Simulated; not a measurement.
# NdBiCdO4Br, r2SCAN: a self-consistent calculation at fixed positions

Program: an electronic-structure code (development build), plane waves with its own PAW datasets. The cell is a crystal's, with a point defect. It was generated, and needn't be a real material.

## Input

Lengths are in Å, energies in eV and positions fractional. Keys for the starting density, mixing and convergence are left out.

```yaml
crystal:
  lattice:
    - [3.999713, 0.025642, -0.002303]
    - [0.025642, 3.951425, -0.053136]
    - [-0.005405, -0.124725, 9.186597]
  atoms:
    - { symbol: Nd, position: [0.008353, 0.985511, 0.990932], spin: 3.0 }
    - { symbol: Bi, position: [0.563313, 0.501349, 0.729076] }
    - { symbol: Cd, position: [0.53796, 0.52508, 0.26154] }
    - { symbol: O, position: [0.475421, 0.042335, 0.842802] }
    - { symbol: O, position: [0.952397, 0.542382, 0.852255] }
    - { symbol: O, position: [0.485222, 0.02796, 0.143198] }
    - { symbol: O, position: [0.05172, 0.472129, 0.170733] }
    - { symbol: Br, position: [0.998231, 0.960766, 0.498809] }
kpoints:
  mp_grid: { grid: [5, 5, 2], shift: [0.5, 0.5, 0.5] }
magnetization:
  spin_polarized: true
scf:
  occupations: { method: fermi_dirac }
hamiltonian:
  pseudopotentials: { kind: paw }
  xc: r2scan
total_charge: -1
basis:
  ecutwfc: 500
```

## Result

- Free energy: -33085.9625 eV per cell, -4135.7453 eV per atom (its zero depends on the PAW datasets)
- Energy extrapolated to zero smearing: -33085.9398 eV per cell
- Valence electrons: 81
- k-points at the start of the run: 25
- Spin: collinear
- Total spin moment of the cell: about 3.0 μB

Electrons near each atom are the smooth valence density's integral over a sphere (radii in Å: Nd 1.40, Bi 1.40, Cd 1.40, O 0.95, Br 1.40). The spheres may overlap, only waves up to 11 Å⁻¹ are summed, and the values aren't ionic charges. The spin moments are the program's own, from other spheres that don't overlap.

| Atom | Electrons | Spin moment, μB |
|---|---|---|
| Nd 1 | 11.66 | 2.84 |
| Bi 2 | 12.99 | 0.00 |
| Cd 3 | 18.77 | 0.00 |
| O 4 | 5.75 | -0.01 |
| O 5 | 5.87 | -0.01 |
| O 6 | 5.67 | -0.05 |
| O 7 | 5.66 | -0.04 |
| Br 8 | 6.12 | 0.00 |

Long-wave Fourier components of the smooth valence density, as its integral over the cell times exp(-iG·r), in electrons:

| h k l | d, Å | Re | Im |
|---|---|---|---|
| 0 0 1 | 9.184 | 16.3 | -5.00 |
| 0 0 2 | 4.592 | -20.3 | 0.81 |
| 1 0 0 | 3.999 | -11.7 | 5.68 |
| 0 1 0 | 3.950 | -12.3 | 2.55 |
| 1 0 -1 | 3.668 | 8.05 | -7.66 |
| 1 0 1 | 3.666 | 3.44 | 4.08 |
| 0 1 -1 | 3.665 | 6.40 | -7.98 |
| 0 1 1 | 3.594 | 7.90 | 5.31 |
| 0 0 3 | 3.061 | -7.93 | 7.95 |
| 0 1 -2 | 3.035 | 33.2 | -0.34 |
| 1 0 -2 | 3.017 | 30.7 | -7.30 |
| 1 0 2 | 3.015 | 26.8 | -3.79 |
| 0 1 2 | 2.955 | 28.7 | 0.02 |
| 1 1 0 | 2.829 | 9.77 | -5.63 |

This state isn't known to be the ground state. An open f shell has many self-consistent states, and a run often ends in a higher one.
